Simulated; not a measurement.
# Mg4Pd4, PBE: a self-consistent calculation at fixed positions

Program: an electronic-structure code (development build), plane waves with its own PAW datasets. The cell is a crystal's, with a point defect. It was generated, and needn't be a real material.

## Input

Lengths are in Å, energies in eV and positions fractional. Keys for the starting density, mixing and convergence are left out.

```yaml
crystal:
  lattice:
    - [3.336841, 0.086981, -2.886793]
    - [-0.056411, 6.050542, -0.230374]
    - [3.456602, -0.143393, 3.006553]
  atoms:
    - { symbol: Mg, position: [0.982067, 0.97846, 0.046899] }
    - { symbol: Mg, position: [0.020567, 0.496779, 0.964753] }
    - { symbol: Pd, position: [0.484246, 0.994387, 0.502069] }
    - { symbol: Mg, position: [0.483947, 0.491761, 0.502654] }
    - { symbol: Pd, position: [0.009859, 0.24672, 0.45535] }
    - { symbol: Pd, position: [0.992856, 0.745488, 0.501561] }
    - { symbol: Pd, position: [0.49549, 0.249568, 0.994946] }
    - { symbol: Mg, position: [0.554054, 0.742266, 0.976669] }
kpoints:
  mp_grid: { grid: [4, 3, 4], shift: [0.0, 0.5, 0.0] }
magnetization:
  spin_polarized: false
scf:
  occupations: { method: fermi_dirac }
  lower_state_search: "off"
hamiltonian:
  pseudopotentials: { kind: paw }
  xc: pbe
basis:
  ecutwfc: 420
```

## Result

- Free energy: -35589.2690 eV per cell, -4448.6586 eV per atom (its zero depends on the PAW datasets)
- Energy extrapolated to zero smearing: -35589.2243 eV per cell
- Valence electrons: 112
- k-points at the start of the run: 26
- Spin: not polarised

Electrons near each atom are the smooth valence density's integral over a sphere (radii in Å: Mg 1.40, Pd 1.40). The spheres may overlap, only waves up to 11 Å⁻¹ are summed, and the values aren't ionic charges.

| Atom | Electrons |
|---|---|
| Mg 1 | 9.35 |
| Mg 2 | 9.33 |
| Pd 3 | 17.43 |
| Mg 4 | 9.32 |
| Pd 5 | 17.42 |
| Pd 6 | 17.46 |
| Pd 7 | 17.40 |
| Mg 8 | 9.28 |

Long-wave Fourier components of the smooth valence density, as its integral over the cell times exp(-iG·r), in electrons:

| h k l | d, Å | Re | Im |
|---|---|---|---|
| 0 1 0 | 6.036 | 6.50 | -6.02 |
| 0 0 1 | 4.527 | -13.0 | -2.53 |
| 1 0 0 | 4.364 | 0.44 | -0.31 |
| 0 1 -1 | 3.748 | -1.88 | -1.53 |
| 1 1 0 | 3.619 | -9.90 | 8.01 |
| 0 1 1 | 3.507 | -9.97 | -9.25 |
| 1 -1 0 | 3.461 | -0.77 | -5.43 |
| 1 0 1 | 3.394 | -10.2 | -1.48 |
| 0 2 0 | 3.018 | -9.43 | 1.94 |
| 1 -1 1 | 2.978 | 8.81 | -6.87 |
| 1 1 1 | 2.939 | 0.73 | 3.53 |
| 1 0 -1 | 2.939 | -8.43 | 9.03 |
| 1 1 -1 | 2.726 | 4.75 | 10.3 |
| 0 2 -1 | 2.596 | -1.38 | -0.40 |

This state isn't known to be the ground state.
